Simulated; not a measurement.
# O6Cr2, r2SCAN with spin-orbit coupling: a self-consistent calculation at fixed positions

Program: an electronic-structure code (development build), plane waves with its own PAW datasets. The cell is strained, with displaced atoms. It was generated, and needn't be a real material.

## Input

Lengths are in Å, energies in eV and positions fractional. Keys for the starting density, mixing and convergence are left out.

```yaml
crystal:
  lattice:
    - [2.2284737, 4.35495233, 0.01743997]
    - [2.34015216, -4.41745415, -0.04619909]
    - [0.03448813, -0.04271113, -5.80454851]
  atoms:
    - { symbol: O, position: [0.16847696, 0.47088606, 0.74238495] }
    - { symbol: O, position: [0.45725216, 0.14616494, 0.25376173] }
    - { symbol: Cr, position: [0.91038615, 0.10210675, 0.77124113] }
    - { symbol: Cr, position: [0.10555692, 0.90204004, 0.24520676] }
    - { symbol: O, position: [0.88055937, 0.88176686, 0.00327076] }
    - { symbol: O, position: [0.87836732, 0.87872674, 0.4940745] }
    - { symbol: O, position: [0.62401935, 0.1985201, 0.76479408] }
    - { symbol: O, position: [0.19863718, 0.65522012, 0.23399407] }
kpoints:
  mp_grid: { grid: [5, 5, 3], shift: [0.0, 0.5, 0.0] }
magnetization:
  noncollinear: true
  spin_orbit: true
scf:
  occupations: { method: fermi_dirac }
hamiltonian:
  pseudopotentials: { kind: paw_fr }
  xc: r2scan
basis:
  ecutwfc: 500
```

## Result

- Free energy: -10168.5645 eV per cell, -1271.0706 eV per atom (its zero depends on the PAW datasets)
- Energy extrapolated to zero smearing: -10168.5640 eV per cell
- Valence electrons: 64
- k-points at the start of the run: 38
- Spin: spinor wavefunctions, with every site's spin moment under 0.01 μB

Electrons near each atom are the smooth valence density's integral over a sphere (radii in Å: O 0.95, Cr 1.40). The spheres may overlap, only waves up to 11 Å⁻¹ are summed, and the values aren't ionic charges.

| Atom | Electrons |
|---|---|
| O 1 | 5.73 |
| O 2 | 5.99 |
| Cr 3 | 16.06 |
| Cr 4 | 17.45 |
| O 5 | 5.83 |
| O 6 | 5.65 |
| O 7 | 5.52 |
| O 8 | 5.75 |

Long-wave Fourier components of the smooth valence density, as the integral over the cell of the density times exp(-iG·r), in electrons:

| h k l | d, Å | Re | Im |
|---|---|---|---|
| 0 0 1 | 5.804 | 2.59 | -0.40 |
| 1 -1 0 | 4.385 | 4.20 | -1.09 |
| 0 1 0 | 4.095 | 21.6 | 1.23 |
| 1 0 0 | 4.008 | 20.3 | -0.83 |
| 1 -1 -1 | 3.523 | 24.1 | -0.15 |
| 1 -1 1 | 3.475 | -24.3 | 1.74 |
| 0 1 1 | 3.374 | 18.5 | -4.35 |
| 0 1 -1 | 3.319 | -15.6 | 3.21 |
| 1 0 1 | 3.304 | -14.6 | 2.79 |
| 1 0 -1 | 3.292 | 16.9 | -1.72 |
| 0 0 2 | 2.902 | -25.9 | 1.73 |
| 1 -2 0 | 2.492 | 6.73 | -13.4 |
| 1 -1 -2 | 2.436 | 13.6 | 0.21 |
| 2 -1 0 | 2.433 | 7.17 | 14.6 |

This state isn't known to be the ground state.
